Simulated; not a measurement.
# Hg6Si2O7, a composed functional: a self-consistent calculation at fixed positions

Program: an electronic-structure code (development build), plane waves with its own PAW datasets. The cell is disordered. It was generated, and needn't be a real material.

## Input

Lengths are in Å, energies in eV and positions fractional. Keys for the starting density, mixing and convergence are left out.

```yaml
crystal:
  lattice:
    - [5.161901, -1.405464, -0.895506]
    - [0.475795, 6.835478, -0.814116]
    - [0.213965, 0.897425, 7.413185]
  atoms:
    - { symbol: Hg, position: [0.170744, 0.399509, 0.452961] }
    - { symbol: Hg, position: [0.68153, 0.900045, 0.840429] }
    - { symbol: Hg, position: [0.646019, 0.462576, 0.276321] }
    - { symbol: Hg, position: [0.472767, 0.069988, 0.483895] }
    - { symbol: Hg, position: [0.080949, 0.751062, 0.654656] }
    - { symbol: Hg, position: [0.203746, 0.779592, 0.175825] }
    - { symbol: Si, position: [0.371913, 0.531818, 0.920265] }
    - { symbol: Si, position: [0.923052, 0.099423, 0.179993] }
    - { symbol: O, position: [0.680129, 0.835705, 0.315476] }
    - { symbol: O, position: [0.808637, 0.558877, 0.872339] }
    - { symbol: O, position: [0.091352, 0.109288, 0.734465] }
    - { symbol: O, position: [0.02006, 0.42408, 0.078488] }
    - { symbol: O, position: [0.4717, 0.236736, 0.79549] }
    - { symbol: O, position: [0.523434, 0.704818, 0.533862] }
    - { symbol: O, position: [0.841118, 0.300011, 0.743754] }
kpoints:
  mp_grid: { grid: [4, 3, 3], shift: [0.5, 0.0, 0.0] }
magnetization:
  spin_polarized: false
scf:
  occupations: { method: gaussian, width: 0.0677 }
  lower_state_search: "off"
hamiltonian:
  pseudopotentials: { kind: paw }
  xc: { exchange: r2scan, correlation: pbesol }
basis:
  ecutwfc: 500
```

## Result

- Free energy: -88294.5005 eV per cell, -5886.3000 eV per atom (its zero depends on the PAW datasets)
- Energy extrapolated to zero smearing: -88294.4948 eV per cell
- Valence electrons: 170
- k-points at the start of the run: 18
- Spin: not polarised

Electrons near each atom are the smooth valence density's integral over a sphere (radii in Å: Hg 1.40, Si 1.40, O 0.95). The spheres may overlap, only waves up to 11 Å⁻¹ are summed, and the values aren't ionic charges.

| Atom | Electrons |
|---|---|
| Hg 1 | 18.43 |
| Hg 2 | 18.41 |
| Hg 3 | 18.45 |
| Hg 4 | 18.36 |
| Hg 5 | 18.38 |
| Hg 6 | 18.44 |
| Si 7 | 2.62 |
| Si 8 | 2.64 |
| O 9 | 5.40 |
| O 10 | 5.32 |
| O 11 | 5.30 |
| O 12 | 5.38 |
| O 13 | 5.29 |
| O 14 | 5.37 |
| O 15 | 5.23 |

Long-wave Fourier components of the smooth valence density, as the integral over the cell of the density times exp(-iG·r), in electrons:

| h k l | d, Å | Re | Im |
|---|---|---|---|
| 0 0 1 | 7.362 | -24.9 | 1.94 |
| 0 1 0 | 6.796 | -4.15 | 17.7 |
| 1 0 0 | 5.266 | -3.99 | -3.09 |
| 0 1 -1 | 5.059 | 2.22 | -11.5 |
| 0 1 1 | 4.931 | -1.46 | 33.9 |
| 1 0 -1 | 4.675 | 20.2 | 8.06 |
| 1 -1 0 | 4.563 | -19.6 | -6.41 |
| 1 -1 -1 | 4.126 | 9.55 | -1.07 |
| 1 0 1 | 3.976 | 0.08 | 27.7 |
| 1 1 0 | 3.852 | -13.0 | 9.40 |
| 0 0 2 | 3.681 | -17.6 | 7.43 |
| 1 -1 1 | 3.671 | -3.20 | 4.79 |
| 1 1 -1 | 3.626 | 30.8 | 8.58 |
| 0 2 0 | 3.398 | -3.18 | 24.9 |

This state isn't known to be the ground state.
